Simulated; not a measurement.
# S4Tl3, r2SCAN with spin-orbit coupling: a self-consistent calculation at fixed positions

Program: an electronic-structure code (development build), plane waves with its own PAW datasets. The cell is a crystal's, with a point defect. It was generated, and needn't be a real material.

## Input

Lengths are in Å, energies in eV and positions fractional. Keys for the starting density, mixing and convergence are left out.

```yaml
crystal:
  lattice:
    - [-3.821817, 4.024178, 3.759254]
    - [3.708031, -4.03274, 3.654031]
    - [3.811209, 4.022133, -3.767816]
  atoms:
    - { symbol: S, position: [0.398956, 0.375524, 0.378332] }
    - { symbol: S, position: [0.63259, 0.052444, 0.000207] }
    - { symbol: S, position: [0.032164, 0.010278, 0.65822] }
    - { symbol: S, position: [0.022926, 0.684438, 0.054631] }
    - { symbol: Tl, position: [0.944087, 0.491479, 0.455831] }
    - { symbol: Tl, position: [0.507432, 0.070435, 0.512834] }
    - { symbol: Tl, position: [0.565861, 0.583173, 0.090245] }
kpoints:
  mp_grid: { grid: [4, 4, 4], shift: [0.0, 0.0, 0.5] }
magnetization:
  noncollinear: true
  spin_orbit: true
scf:
  occupations: { method: fermi_dirac }
hamiltonian:
  pseudopotentials: { kind: paw_fr }
  xc: r2scan
basis:
  ecutwfc: 500
```

## Result

- Free energy: -37895.1941 eV per cell, -5413.5992 eV per atom (its zero depends on the PAW datasets)
- Energy extrapolated to zero smearing: -37895.0258 eV per cell
- Valence electrons: 63
- k-points at the start of the run: 32
- Spin: spinor wavefunctions, with every site's spin moment under 0.01 μB

Electrons near each atom are the smooth valence density's integral over a sphere (radii in Å: S 1.32, Tl 1.40). The spheres may overlap, only waves up to 11 Å⁻¹ are summed, and the values aren't ionic charges.

| Atom | Electrons |
|---|---|
| S 1 | 4.97 |
| S 2 | 4.94 |
| S 3 | 4.90 |
| S 4 | 4.92 |
| Tl 5 | 11.09 |
| Tl 6 | 11.11 |
| Tl 7 | 11.08 |

Long-wave Fourier components of the smooth valence density, as its integral over the cell times exp(-iG·r), in electrons:

| h k l | d, Å | Re | Im |
|---|---|---|---|
| 1 -1 0 | 5.500 | -6.35 | -9.00 |
| 0 0 1 | 5.485 | -8.27 | -8.47 |
| 0 1 -1 | 5.457 | -6.72 | -0.90 |
| 1 0 0 | 5.445 | -7.69 | 7.28 |
| 1 0 -1 | 5.359 | -7.25 | -1.54 |
| 0 1 0 | 5.199 | -5.81 | -0.64 |
| 1 -1 1 | 4.023 | 12.7 | 4.34 |
| 1 -1 -1 | 3.758 | 14.1 | 7.67 |
| 1 1 -1 | 3.705 | 14.9 | -3.62 |
| 2 -1 0 | 3.218 | -7.04 | -6.94 |
| 0 1 -2 | 3.217 | -8.31 | 2.21 |
| 1 -2 1 | 3.187 | -10.3 | 6.05 |
| 1 0 1 | 3.176 | -2.68 | 6.93 |
| 2 -1 -1 | 3.129 | -6.70 | -9.77 |

A later search on this cell and these settings reached a lower state, so the state above isn't the ground state.
